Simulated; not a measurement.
# CrSe4SnCu2, a composed functional: a self-consistent calculation at fixed positions

Program: an electronic-structure code (development build), plane waves with its own PAW datasets. The cell is a known structure type with other elements put in, at an estimated volume. It was generated, and needn't be a real material.

## Input

Lengths are in Å, energies in eV and positions fractional. Keys for the starting density, mixing and convergence are left out.

```yaml
crystal:
  lattice:
    - [0.0, 5.695346, 0.0]
    - [5.695346, 0.0, 0.0]
    - [2.847673, 2.847673, -5.684996]
  atoms:
    - { symbol: Cr, position: [0.0, 0.0, 0.0] }
    - { symbol: Se, position: [0.3702, 0.3702, 0.7384] }
    - { symbol: Se, position: [0.6298, 0.1086, 0.2616] }
    - { symbol: Se, position: [0.8914, 0.8914, 0.7384] }
    - { symbol: Se, position: [0.1086, 0.6298, 0.2616] }
    - { symbol: Sn, position: [0.5, 0.5, 0.0] }
    - { symbol: Cu, position: [0.75, 0.25, 0.5] }
    - { symbol: Cu, position: [0.25, 0.75, 0.5] }
kpoints:
  mp_grid: { grid: [4, 4, 3], shift: [0.5, 0.5, 0.5] }
magnetization:
  spin_polarized: false
scf:
  occupations: { method: fermi_dirac }
  lower_state_search: "off"
hamiltonian:
  pseudopotentials: { kind: paw }
  xc: { exchange: { b88: 0.49, slater: 0.51 }, correlation: lyp }
basis:
  ecutwfc: 420
```

## Result

- Free energy: -44069.6979 eV per cell, -5508.7122 eV per atom (its zero depends on the PAW datasets)
- Energy extrapolated to zero smearing: -44069.5759 eV per cell
- Valence electrons: 130
- k-points at the start of the run: 16
- Spin: not polarised

Electrons near each atom are the smooth valence density's integral over a sphere (radii in Å: Cr 1.40, Se 1.40, Sn 1.40, Cu 1.40). The spheres may overlap, only waves up to 11 Å⁻¹ are summed, and the values aren't ionic charges.

| Atom | Electrons |
|---|---|
| Cr 1 | 13.31 |
| Se 2 | 15.16 |
| Se 3 | 15.16 |
| Se 4 | 15.16 |
| Se 5 | 15.16 |
| Sn 6 | 12.37 |
| Cu 7 | 18.59 |
| Cu 8 | 18.59 |

Long-wave Fourier components of the smooth valence density, as its integral over the cell times exp(-iG·r), in electrons:

| h k l | d, Å | Re | Im |
|---|---|---|---|
| 0 0 1 | 5.685 | -15.2 | 0.00 |
| 0 1 0 | 5.092 | 3.28 | 0.00 |
| 0 1 1 | 5.092 | 3.28 | 0.00 |
| 1 0 0 | 5.092 | 3.28 | 0.00 |
| 1 0 1 | 5.092 | 3.28 | 0.00 |
| 1 1 1 | 4.027 | -11.3 | 0.00 |
| 1 -1 0 | 4.027 | -11.3 | 0.00 |
| 1 1 0 | 3.286 | 48.8 | 45.7 |
| 1 1 2 | 3.286 | 48.8 | -45.7 |
| 1 -1 1 | 3.286 | 48.8 | 45.7 |
| 1 -1 -1 | 3.286 | 48.8 | -45.7 |
| 0 1 2 | 3.155 | -1.13 | 0.00 |
| 0 1 -1 | 3.155 | -1.13 | 0.00 |
| 1 0 2 | 3.155 | -1.13 | 0.00 |

This state isn't known to be the ground state.
